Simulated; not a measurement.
# Si2Zr2F12, PBE: a self-consistent calculation at fixed positions

Program: an electronic-structure code (development build), plane waves with its own PAW datasets. The cell is a known structure type with other elements put in, then strained and with its atoms displaced. It was generated, and needn't be a real material.

## Input

Lengths are in Å, energies in eV and positions fractional. Keys for the starting density, mixing and convergence are left out.

```yaml
crystal:
  lattice:
    - [6.434094, -0.00724, 0.21675]
    - [-0.005749, 5.164976, -0.040524]
    - [-2.584656, -0.046073, 6.187556]
  atoms:
    - { symbol: Si, position: [0.746068, 0.087715, 0.220703] }
    - { symbol: Si, position: [0.220178, 0.996713, 0.756864] }
    - { symbol: Zr, position: [0.759475, 0.48094, 0.718982] }
    - { symbol: Zr, position: [0.266731, 0.554723, 0.224775] }
    - { symbol: F, position: [0.682882, 0.207136, 0.958531] }
    - { symbol: F, position: [0.843675, 0.185849, 0.577698] }
    - { symbol: F, position: [0.300376, 0.807, 0.043767] }
    - { symbol: F, position: [0.215291, 0.839665, 0.415082] }
    - { symbol: F, position: [0.917447, 0.695584, 0.041168] }
    - { symbol: F, position: [0.615991, 0.623084, 0.474823] }
    - { symbol: F, position: [0.072698, 0.339861, 0.928248] }
    - { symbol: F, position: [0.341563, 0.303035, 0.469693] }
    - { symbol: F, position: [0.474163, 0.69334, 0.814824] }
    - { symbol: F, position: [0.992242, 0.674483, 0.722898] }
    - { symbol: F, position: [0.510213, 0.338117, 0.196942] }
    - { symbol: F, position: [0.011233, 0.281377, 0.329914] }
kpoints:
  mp_grid: { grid: [3, 4, 3], shift: [0.5, 0.5, 0.0] }
magnetization:
  spin_polarized: false
scf:
  occupations: { method: fermi_dirac }
  lower_state_search: "off"
hamiltonian:
  pseudopotentials: { kind: paw }
  xc: pbe
basis:
  ecutwfc: 420
```

## Result

- Free energy: -19349.3287 eV per cell, -1209.3330 eV per atom (its zero depends on the PAW datasets)
- Energy extrapolated to zero smearing: -19349.3287 eV per cell
- Valence electrons: 116
- k-points at the start of the run: 18
- Spin: not polarised

Electrons near each atom are the smooth valence density's integral over a sphere (radii in Å: Si 1.40, Zr 1.40, F 0.96). The spheres may overlap, only waves up to 11 Å⁻¹ are summed, and the values aren't ionic charges.

| Atom | Electrons |
|---|---|
| Si 1 | 3.73 |
| Si 2 | 2.60 |
| Zr 3 | 11.15 |
| Zr 4 | 10.48 |
| F 5 | 6.76 |
| F 6 | 6.76 |
| F 7 | 6.82 |
| F 8 | 6.70 |
| F 9 | 6.71 |
| F 10 | 6.90 |
| F 11 | 6.76 |
| F 12 | 6.74 |
| F 13 | 6.66 |
| F 14 | 6.85 |
| F 15 | 6.79 |
| F 16 | 6.72 |

Long-wave Fourier components of the smooth valence density, as its integral over the cell times exp(-iG·r), in electrons:

| h k l | d, Å | Re | Im |
|---|---|---|---|
| 0 0 1 | 6.271 | 1.27 | -1.09 |
| 1 0 0 | 6.020 | 3.57 | -2.65 |
| 1 0 -1 | 5.403 | 20.4 | -6.84 |
| 0 1 0 | 5.165 | -25.0 | -0.81 |
| 0 1 -1 | 4.017 | 6.34 | 7.29 |
| 0 1 1 | 3.956 | -6.72 | 4.30 |
| 1 -1 0 | 3.935 | -10.1 | -0.53 |
| 1 1 0 | 3.905 | 14.3 | -5.27 |
| 1 1 -1 | 3.745 | -18.0 | 14.7 |
| 1 0 1 | 3.732 | -16.0 | 5.06 |
| 1 -1 -1 | 3.721 | -21.7 | 4.01 |
| 1 0 -2 | 3.301 | -10.3 | 0.58 |
| 2 0 -1 | 3.190 | 7.46 | -4.87 |
| 0 0 2 | 3.135 | 4.49 | 4.59 |

This state isn't known to be the ground state.
